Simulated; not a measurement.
# ClBi2O4Yb, r2SCAN +U: a self-consistent calculation at fixed positions

Program: an electronic-structure code (development build), plane waves with its own PAW datasets. The cell is strained, with displaced atoms. It was generated, and needn't be a real material.

## Input

Lengths are in Å, energies in eV and positions fractional. Keys for the starting density, mixing and convergence are left out.

```yaml
crystal:
  lattice:
    - [3.850132, -0.024294, 0.016828]
    - [-0.024294, 3.88855, -0.014784]
    - [0.03894, -0.03421, 8.975835]
  atoms:
    - { symbol: Cl, position: [0.013408, 0.990185, 0.498294] }
    - { symbol: Bi, position: [0.50798, 0.513233, 0.718605] }
    - { symbol: Bi, position: [0.480569, 0.505653, 0.28496] }
    - { symbol: O, position: [0.505183, 0.002734, 0.848022] }
    - { symbol: O, position: [0.004451, 0.512447, 0.845607] }
    - { symbol: O, position: [0.512592, 0.993535, 0.153463] }
    - { symbol: O, position: [0.000236, 0.509606, 0.147127] }
    - { symbol: Yb, position: [0.989777, 0.00483, 0.99991] }
kpoints:
  mp_grid: { grid: [5, 5, 2], shift: [0.0, 0.0, 0.5] }
magnetization:
  spin_polarized: true
scf:
  occupations: { method: fermi_dirac }
hamiltonian:
  pseudopotentials: { kind: paw }
  xc: r2scan
  hubbard:
    projectors: all-electron-ortho-atomic
    sites: [{ species: Yb, l: f, u_eff: 3.08 }]
basis:
  ecutwfc: 500
```

## Result

- Free energy: -41991.8619 eV per cell, -5248.9827 eV per atom (its zero depends on the PAW datasets)
- Energy extrapolated to zero smearing: -41991.8618 eV per cell
- Valence electrons: 85
- k-points at the start of the run: 25
- Spin: collinear
- Total spin moment of the cell: about 1.0 μB

Electrons near each atom are the smooth valence density's integral over a sphere (radii in Å: Cl 1.28, Bi 1.40, O 0.95, Yb 1.40). The spheres may overlap, only waves up to 11 Å⁻¹ are summed, and the values aren't ionic charges. The spin moments are the program's own, from other spheres that don't overlap.

| Atom | Electrons | Spin moment, μB |
|---|---|---|
| Cl 1 | 6.21 | 0.00 |
| Bi 2 | 12.68 | 0.00 |
| Bi 3 | 12.63 | 0.00 |
| O 4 | 5.72 | 0.01 |
| O 5 | 5.72 | 0.01 |
| O 6 | 5.71 | 0.01 |
| O 7 | 5.70 | 0.01 |
| Yb 8 | 21.90 | 0.96 |

Eigenvalues of the Hubbard occupation matrices (spin up; spin down):

- Yb 8 4f: 1.00 1.00 1.00 1.00 1.00 1.00 1.00; 0.06 1.00 1.00 1.00 1.00 1.00 1.00

Long-wave Fourier components of the smooth valence density, as its integral over the cell times exp(-iG·r), in electrons:

| h k l | d, Å | Re | Im |
|---|---|---|---|
| 0 0 1 | 8.975 | 24.0 | 0.13 |
| 0 0 2 | 4.488 | -1.91 | 0.43 |
| 0 1 0 | 3.888 | 3.82 | 1.71 |
| 1 0 0 | 3.850 | 3.83 | 0.52 |
| 0 1 -1 | 3.578 | 17.6 | -0.34 |
| 0 1 1 | 3.558 | 17.0 | -0.77 |
| 1 0 1 | 3.549 | 16.2 | 1.90 |
| 1 0 -1 | 3.527 | 18.6 | 1.86 |
| 0 0 3 | 2.992 | 4.49 | -0.87 |
| 0 1 -2 | 2.950 | 33.0 | -1.29 |
| 1 0 2 | 2.934 | 34.4 | 0.72 |
| 0 1 2 | 2.928 | 33.4 | -1.37 |
| 1 0 -2 | 2.910 | 32.4 | 1.43 |
| 1 -1 0 | 2.753 | 15.5 | 2.46 |

This state isn't known to be the ground state.
